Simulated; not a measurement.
# BaLa2NiO5, PBE: a self-consistent calculation at fixed positions

Program: an electronic-structure code (development build), plane waves with its own PAW datasets. The cell is a known structure type with other elements put in, at an estimated volume. It was generated, and needn't be a real material.

## Input

Lengths are in Å, energies in eV and positions fractional. Keys for the starting density, mixing and convergence are left out.

```yaml
crystal:
  lattice:
    - [0.0, 5.870887, 0.0]
    - [3.852575, 0.0, 0.0]
    - [1.926288, 2.935443, -5.678835]
  atoms:
    - { symbol: Ba, position: [0.5, 0.5, 0.0] }
    - { symbol: La, position: [0.20323, 0.70323, 0.59354] }
    - { symbol: La, position: [0.79677, 0.29677, 0.40646] }
    - { symbol: Ni, position: [0.0, 0.0, 0.0] }
    - { symbol: O, position: [0.3897, 0.1504, 0.6992] }
    - { symbol: O, position: [0.9111, 0.1504, 0.6992] }
    - { symbol: O, position: [0.6103, 0.8496, 0.3008] }
    - { symbol: O, position: [0.0889, 0.8496, 0.3008] }
    - { symbol: O, position: [0.0, 0.5, 0.0] }
kpoints:
  mp_grid: { grid: [4, 5, 3], shift: [0.0, 0.0, 0.5] }
magnetization:
  spin_polarized: false
scf:
  occupations: { method: gaussian, width: 0.234 }
  lower_state_search: "off"
hamiltonian:
  pseudopotentials: { kind: paw }
  xc: pbe
basis:
  ecutwfc: 420
```

## Result

- Free energy: -27136.4401 eV per cell, -3015.1600 eV per atom (its zero depends on the PAW datasets)
- Energy extrapolated to zero smearing: -27136.3610 eV per cell
- Valence electrons: 80
- k-points at the start of the run: 31
- Spin: not polarised

Electrons near each atom are the smooth valence density's integral over a sphere (radii in Å: Ba 1.40, La 1.40, Ni 1.38, O 0.95). The spheres may overlap, only waves up to 11 Å⁻¹ are summed, and the values aren't ionic charges.

| Atom | Electrons |
|---|---|
| Ba 1 | 7.37 |
| La 2 | 8.55 |
| La 3 | 8.55 |
| Ni 4 | 17.91 |
| O 5 | 5.68 |
| O 6 | 5.68 |
| O 7 | 5.68 |
| O 8 | 5.68 |
| O 9 | 5.78 |

Long-wave Fourier components of the smooth valence density, as its integral over the cell times exp(-iG·r), in electrons:

| h k l | d, Å | Re | Im |
|---|---|---|---|
| 0 0 1 | 5.679 | 8.65 | 0.00 |
| 1 0 0 | 5.215 | 20.4 | 0.00 |
| 1 0 1 | 5.215 | 20.4 | 0.00 |
| 0 1 0 | 3.648 | 13.7 | 0.00 |
| 0 1 1 | 3.648 | 13.7 | 0.00 |
| 1 1 1 | 3.221 | 5.01 | 0.00 |
| 1 -1 0 | 3.221 | 5.01 | 0.00 |
| 1 0 2 | 3.182 | 6.54 | 0.00 |
| 1 0 -1 | 3.182 | 6.54 | 0.00 |
| 2 0 1 | 2.935 | 11.2 | 0.00 |
| 0 0 2 | 2.839 | 9.45 | 0.00 |
| 1 1 0 | 2.802 | 17.5 | 0.00 |
| 1 -1 1 | 2.802 | 17.5 | 0.00 |
| 1 -1 -1 | 2.802 | 17.5 | 0.00 |

This state isn't known to be the ground state.
